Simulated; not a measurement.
# Hg2Sn2Cu4S8, a composed functional: a self-consistent calculation at fixed positions

Program: an electronic-structure code (development build), plane waves with its own PAW datasets. The cell is a slab in vacuum. It was generated, and needn't be a real material.

## Input

Lengths are in Å, energies in eV and positions fractional. Keys for the starting density, mixing and convergence are left out.

```yaml
crystal:
  lattice:
    - [5.513093, 0.0, 0.0]
    - [2.919507, -6.023872, 0.0]
    - [0.0, 0.0, 26.29390928]
  atoms:
    - { symbol: Hg, position: [0.188309, 0.609802, 0.46938523] }
    - { symbol: Hg, position: [0.395104, 0.194875, 0.65740988] }
    - { symbol: Sn, position: [0.575144, 0.863557, 0.37349921] }
    - { symbol: Sn, position: [0.77574, 0.40684, 0.565286] }
    - { symbol: Cu, position: [0.272603, 0.47517, 0.32326878], spin: 1.0 }
    - { symbol: Cu, position: [0.474759, 0.014643, 0.51407711], spin: -1.0 }
    - { symbol: Cu, position: [0.870662, 0.239556, 0.42231708], spin: 1.0 }
    - { symbol: Cu, position: [0.06792, 0.801744, 0.6102462], spin: -1.0 }
    - { symbol: S, position: [0.56437, 0.309086, 0.48834131] }
    - { symbol: S, position: [0.784174, 0.86303, 0.67673122] }
    - { symbol: S, position: [0.666159, 0.175775, 0.35224131] }
    - { symbol: S, position: [0.874945, 0.724942, 0.54140949] }
    - { symbol: S, position: [0.984628, 0.536039, 0.39686365] }
    - { symbol: S, position: [0.186791, 0.090409, 0.58947297] }
    - { symbol: S, position: [0.259841, 0.949826, 0.4496305] }
    - { symbol: S, position: [0.472232, 0.499885, 0.6359532] }
kpoints:
  mp_grid: { grid: [4, 3, 1], shift: [0.0, 0.5, 0.0] }
magnetization:
  spin_polarized: true
scf:
  occupations: { method: fermi_dirac }
hamiltonian:
  pseudopotentials: { kind: paw }
  xc:
    exchange: { pbe: { weight: 1.0, kappa: 1.199, mu: 0.1906 } }
    correlation: pbesol
efield:
  axis: 3
  dipole_correction: true
  amplitude: 0.01
basis:
  ecutwfc: 420
```

## Result

- Free energy: -73296.0384 eV per cell, -4581.0024 eV per atom (its zero depends on the PAW datasets)
- Energy extrapolated to zero smearing: -73295.9020 eV per cell
- Valence electrons: 192
- k-points at the start of the run: 7
- Spin: collinear
- Total spin moment of the cell: about -0.6 μB

Electrons near each atom are the smooth valence density's integral over a sphere (radii in Å: Hg 1.40, Sn 1.40, Cu 1.40, S 1.32). The spheres may overlap, only waves up to 11 Å⁻¹ are summed, and the values aren't ionic charges. The spin moments are the program's own, from other spheres that don't overlap.

| Atom | Electrons | Spin moment, μB |
|---|---|---|
| Hg 1 | 18.93 | 0.00 |
| Hg 2 | 18.76 | -0.01 |
| Sn 3 | 12.25 | 0.00 |
| Sn 4 | 12.30 | 0.00 |
| Cu 5 | 18.16 | 0.00 |
| Cu 6 | 18.69 | -0.01 |
| Cu 7 | 18.65 | 0.00 |
| Cu 8 | 18.70 | -0.09 |
| S 9 | 5.55 | 0.00 |
| S 10 | 5.22 | -0.20 |
| S 11 | 5.34 | 0.00 |
| S 12 | 5.44 | -0.01 |
| S 13 | 5.44 | 0.00 |
| S 14 | 5.45 | -0.01 |
| S 15 | 5.45 | 0.00 |
| S 16 | 5.43 | -0.02 |

Long-wave Fourier components of the smooth valence density, as its integral over the cell times exp(-iG·r), in electrons:

| h k l | d, Å | Re | Im |
|---|---|---|---|
| 0 0 1 | 26.294 | -148 | 0.25 |
| 0 0 2 | 13.147 | 53.6 | -1.17 |
| 0 0 3 | 8.765 | 20.4 | 0.81 |
| 0 0 4 | 6.574 | -32.8 | 3.81 |
| 0 1 0 | 6.024 | -0.56 | -8.46 |
| 0 1 1 | 5.872 | -5.14 | 23.1 |
| 0 1 -1 | 5.872 | -0.25 | -15.0 |
| 0 1 2 | 5.476 | 13.7 | -13.5 |
| 0 1 -2 | 5.476 | 1.65 | 22.3 |
| 0 0 5 | 5.259 | 2.71 | -11.9 |
| 1 1 0 | 5.064 | -7.60 | 33.8 |
| 1 1 1 | 4.972 | 1.65 | -21.1 |
| 1 1 -1 | 4.972 | 3.63 | -13.5 |
| 0 1 3 | 4.964 | -16.7 | -7.81 |

This state isn't known to be the ground state.
